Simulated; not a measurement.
# Zn6Nd2Ge3Re, r2SCAN: a self-consistent calculation at fixed positions

Program: an electronic-structure code (development build), plane waves with its own PAW datasets. The cell is a crystal's, with a point defect. It was generated, and needn't be a real material.

## Input

Lengths are in Å, energies in eV and positions fractional. Keys for the starting density, mixing and convergence are left out.

```yaml
crystal:
  lattice:
    - [7.786184, -0.043921, -0.10236]
    - [-3.931129, 6.881409, 0.021417]
    - [-0.054702, -0.018366, 4.215599]
  atoms:
    - { symbol: Zn, position: [0.180916, 0.002858, 0.976488] }
    - { symbol: Zn, position: [0.809032, 0.822, 0.001223] }
    - { symbol: Zn, position: [0.970309, 0.178693, 0.996174] }
    - { symbol: Nd, position: [0.320094, 0.659607, 0.001784] }
    - { symbol: Nd, position: [0.664017, 0.322243, 0.999479] }
    - { symbol: Ge, position: [0.393865, 0.015139, 0.506794] }
    - { symbol: Ge, position: [0.617311, 0.614564, 0.514696] }
    - { symbol: Ge, position: [0.98671, 0.378541, 0.486102] }
    - { symbol: Zn, position: [0.711469, 0.002919, 0.494078] }
    - { symbol: Zn, position: [0.304173, 0.290296, 0.532949] }
    - { symbol: Zn, position: [0.005061, 0.711919, 0.49884] }
    - { symbol: Re, position: [0.985525, 0.999811, 0.462573] }
kpoints:
  mp_grid: { grid: [3, 3, 4], shift: [0.5, 0.0, 0.5] }
magnetization:
  spin_polarized: false
scf:
  occupations: { method: fermi_dirac }
  lower_state_search: standard
hamiltonian:
  pseudopotentials: { kind: paw }
  xc: r2scan
basis:
  ecutwfc: 500
```

## Result

- Free energy: -58428.4172 eV per cell, -4869.0348 eV per atom (its zero depends on the PAW datasets)
- Energy extrapolated to zero smearing: -58428.0249 eV per cell
- Valence electrons: 157
- k-points at the start of the run: 18
- Spin: not polarised

Electrons near each atom are the smooth valence density's integral over a sphere (radii in Å: Zn 1.40, Nd 1.40, Ge 1.40, Re 1.40). The spheres may overlap, only waves up to 11 Å⁻¹ are summed, and the values aren't ionic charges.

| Atom | Electrons |
|---|---|
| Zn 1 | 11.58 |
| Zn 2 | 11.71 |
| Zn 3 | 11.68 |
| Nd 4 | 11.44 |
| Nd 5 | 11.52 |
| Ge 6 | 13.07 |
| Ge 7 | 13.07 |
| Ge 8 | 13.10 |
| Zn 9 | 11.86 |
| Zn 10 | 11.50 |
| Zn 11 | 11.47 |
| Re 12 | 14.31 |

Long-wave Fourier components of the smooth valence density, as its integral over the cell times exp(-iG·r), in electrons:

| h k l | d, Å | Re | Im |
|---|---|---|---|
| 0 1 0 | 6.859 | 22.0 | -2.68 |
| 1 -1 0 | 6.803 | 18.0 | 0.95 |
| 1 0 0 | 6.737 | 19.6 | 4.71 |
| 0 0 1 | 4.214 | -26.6 | 1.08 |
| 1 -2 0 | 3.962 | 2.98 | -14.1 |
| 1 1 0 | 3.923 | 3.35 | -7.93 |
| 2 -1 0 | 3.892 | -5.97 | 16.3 |
| 1 0 -1 | 3.617 | -2.34 | 3.42 |
| 1 -1 -1 | 3.613 | -4.04 | 0.61 |
| 0 1 -1 | 3.605 | -0.92 | 1.97 |
| 0 1 1 | 3.576 | 1.23 | -0.66 |
| 1 -1 1 | 3.553 | 1.47 | 3.94 |
| 1 0 1 | 3.530 | 4.23 | -4.92 |
| 0 2 0 | 3.429 | 4.68 | -3.14 |

This state isn't known to be the ground state.
